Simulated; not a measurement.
# Y2Ge2O7, RPBE: a self-consistent calculation at fixed positions

Program: an electronic-structure code (development build), plane waves with its own PAW datasets. The cell is a known structure type with other elements put in, at an estimated volume, with no exact symmetry. It was generated, and needn't be a real material.

## Input

Lengths are in Å, energies in eV and positions fractional. Keys for the starting density, mixing and convergence are left out.

```yaml
crystal:
  lattice:
    - [3.60894118, 4.60825974, 0.12706929]
    - [3.51959836, -4.53976622, -0.02373872]
    - [0.92567639, -0.06816993, -4.38358982]
  atoms:
    - { symbol: "Y", position: [0.291143, 0.697925, 0.968554] }
    - { symbol: "Y", position: [0.702187, 0.296506, 0.012945] }
    - { symbol: Ge, position: [0.225462, 0.232766, 0.599363] }
    - { symbol: Ge, position: [0.789383, 0.782135, 0.421386] }
    - { symbol: O, position: [0.999929, 0.98546, 0.517176] }
    - { symbol: O, position: [0.361822, 0.390846, 0.296615] }
    - { symbol: O, position: [0.621621, 0.626031, 0.718652] }
    - { symbol: O, position: [0.371856, 0.094453, 0.770178] }
    - { symbol: O, position: [0.919246, 0.621865, 0.198591] }
    - { symbol: O, position: [0.610705, 0.896477, 0.215279] }
    - { symbol: O, position: [0.075925, 0.38723, 0.78962] }
kpoints:
  mp_grid: { grid: [3, 4, 4], shift: [0.0, 0.0, 0.0] }
magnetization:
  spin_polarized: false
scf:
  occupations: { method: fermi_dirac }
  lower_state_search: "off"
hamiltonian:
  pseudopotentials: { kind: paw }
  xc: rpbe
basis:
  ecutwfc: 420
```

## Result

- Free energy: -20302.5774 eV per cell, -1845.6889 eV per atom (its zero depends on the PAW datasets)
- Energy extrapolated to zero smearing: -20302.5774 eV per cell
- Valence electrons: 92
- k-points at the start of the run: 26
- Spin: not polarised

Electrons near each atom are the smooth valence density's integral over a sphere (radii in Å: Y 1.40, Ge 1.40, O 0.95). The spheres may overlap, only waves up to 11 Å⁻¹ are summed, and the values aren't ionic charges.

| Atom | Electrons |
|---|---|
| Y 1 | 8.98 |
| Y 2 | 8.87 |
| Ge 3 | 17.27 |
| Ge 4 | 16.76 |
| O 5 | 5.99 |
| O 6 | 6.01 |
| O 7 | 5.97 |
| O 8 | 6.09 |
| O 9 | 5.86 |
| O 10 | 5.90 |
| O 11 | 5.92 |

Long-wave Fourier components of the smooth valence density, as its integral over the cell times exp(-iG·r), in electrons:

| h k l | d, Å | Re | Im |
|---|---|---|---|
| 1 0 0 | 5.625 | -0.25 | -1.04 |
| 0 1 0 | 5.487 | -3.30 | 1.27 |
| 1 -1 0 | 4.571 | 20.8 | 0.41 |
| 0 0 1 | 4.395 | -7.48 | 2.94 |
| 0 1 1 | 3.759 | 4.39 | -0.17 |
| 1 0 1 | 3.714 | 7.61 | 0.51 |
| 1 1 0 | 3.497 | -21.5 | 2.03 |
| 1 0 -1 | 3.257 | -24.3 | 0.24 |
| 1 -1 -1 | 3.223 | -34.3 | -0.91 |
| 0 1 -1 | 3.175 | -23.6 | -0.54 |
| 1 -1 1 | 3.116 | -33.4 | 1.20 |
| 1 1 1 | 3.037 | 32.5 | -2.36 |
| 2 -1 0 | 2.821 | 7.57 | -1.54 |
| 2 0 0 | 2.813 | -15.7 | 1.41 |

This state isn't known to be the ground state.
